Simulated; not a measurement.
# Mn2O2, PBE with spin-orbit coupling: a self-consistent calculation at fixed positions

Program: an electronic-structure code (development build), plane waves with its own PAW datasets. The cell is a known structure type with other elements put in, at an estimated volume, with no exact symmetry. It was generated, and needn't be a real material.

## Input

Lengths are in Å, energies in eV and positions fractional. Keys for the starting density, mixing and convergence are left out.

```yaml
crystal:
  lattice:
    - [-2.10653, 4.486026, 2.24992]
    - [2.214543, 0.054519, 2.248894]
    - [2.252943, 2.30816, 0.016119]
  atoms:
    - { symbol: Mn, position: [0.008491, 0.976652, 0.979081], spin: 4.13, spin_axis: [0.5283, 0.84726, 0.05518] }
    - { symbol: Mn, position: [0.505324, 0.48516, 0.032141], spin: 4.13, spin_axis: [0.47095, -0.87872, -0.07781] }
    - { symbol: O, position: [0.2541, 0.756091, 0.49856] }
    - { symbol: O, position: [0.758552, 0.27335, 0.530302] }
kpoints:
  mp_grid: { grid: [4, 7, 7], shift: [0.5, 0.0, 0.0] }
magnetization:
  noncollinear: true
  spin_orbit: true
scf:
  occupations: { method: fermi_dirac, width: 0.0937 }
hamiltonian:
  pseudopotentials: { kind: paw_fr }
  xc: pbe
basis:
  ecutwfc: 420
```

## Result

The moments were held by a constraint that the input above leaves out: spin_locking {"lock_directions": true}.

- Free energy: -8932.8417 eV per cell, -2233.2104 eV per atom (its zero depends on the PAW datasets)
- Energy extrapolated to zero smearing: -8932.8399 eV per cell
- Valence electrons: 42
- k-points at the start of the run: 196
- Spin: spinor wavefunctions
- Total spin moment of the cell: about (4.8, -0.1, -0.1) μB

Electrons near each atom are the smooth valence density's integral over a sphere (radii in Å: Mn 1.40, O 0.95). The spheres may overlap, only waves up to 11 Å⁻¹ are summed, and the values aren't ionic charges. The spin moments are the program's own, under a smooth weight round each atom that overlaps its neighbours', so an atom can show some of a neighbour's spin and they needn't add up to the total.

| Atom | Electrons | Spin moment (x, y, z), μB |
|---|---|---|
| Mn 1 | 14.22 | 2.17, 3.43, 0.22 |
| Mn 2 | 14.16 | 1.94, -3.57, -0.32 |
| O 3 | 5.66 | 0.34, 0.01, -0.01 |
| O 4 | 5.65 | 0.34, 0.01, -0.01 |

Long-wave Fourier components of the smooth valence density, as its integral over the cell times exp(-iG·r), in electrons:

| h k l | d, Å | Re | Im |
|---|---|---|---|
| 1 0 0 | 5.093 | 0.14 | -0.26 |
| 1 0 1 | 2.742 | -0.71 | 3.17 |
| 0 1 1 | 2.706 | 0.95 | 3.49 |
| 0 1 0 | 2.691 | -0.51 | 0.56 |
| 1 1 1 | 2.630 | 10.9 | 2.57 |
| 0 0 1 | 2.605 | 10.6 | 0.07 |
| 2 0 0 | 2.546 | 10.7 | -0.99 |
| 1 -1 0 | 2.546 | 10.5 | -3.46 |
| 2 0 1 | 2.260 | 23.6 | -3.23 |
| 1 1 0 | 2.241 | 23.7 | 0.38 |
| 1 -1 -1 | 2.205 | 22.9 | -1.12 |
| 2 1 1 | 2.086 | -1.10 | 3.04 |
| 1 0 -1 | 2.046 | 0.51 | -2.71 |
| 2 -1 0 | 2.010 | 0.01 | -0.70 |
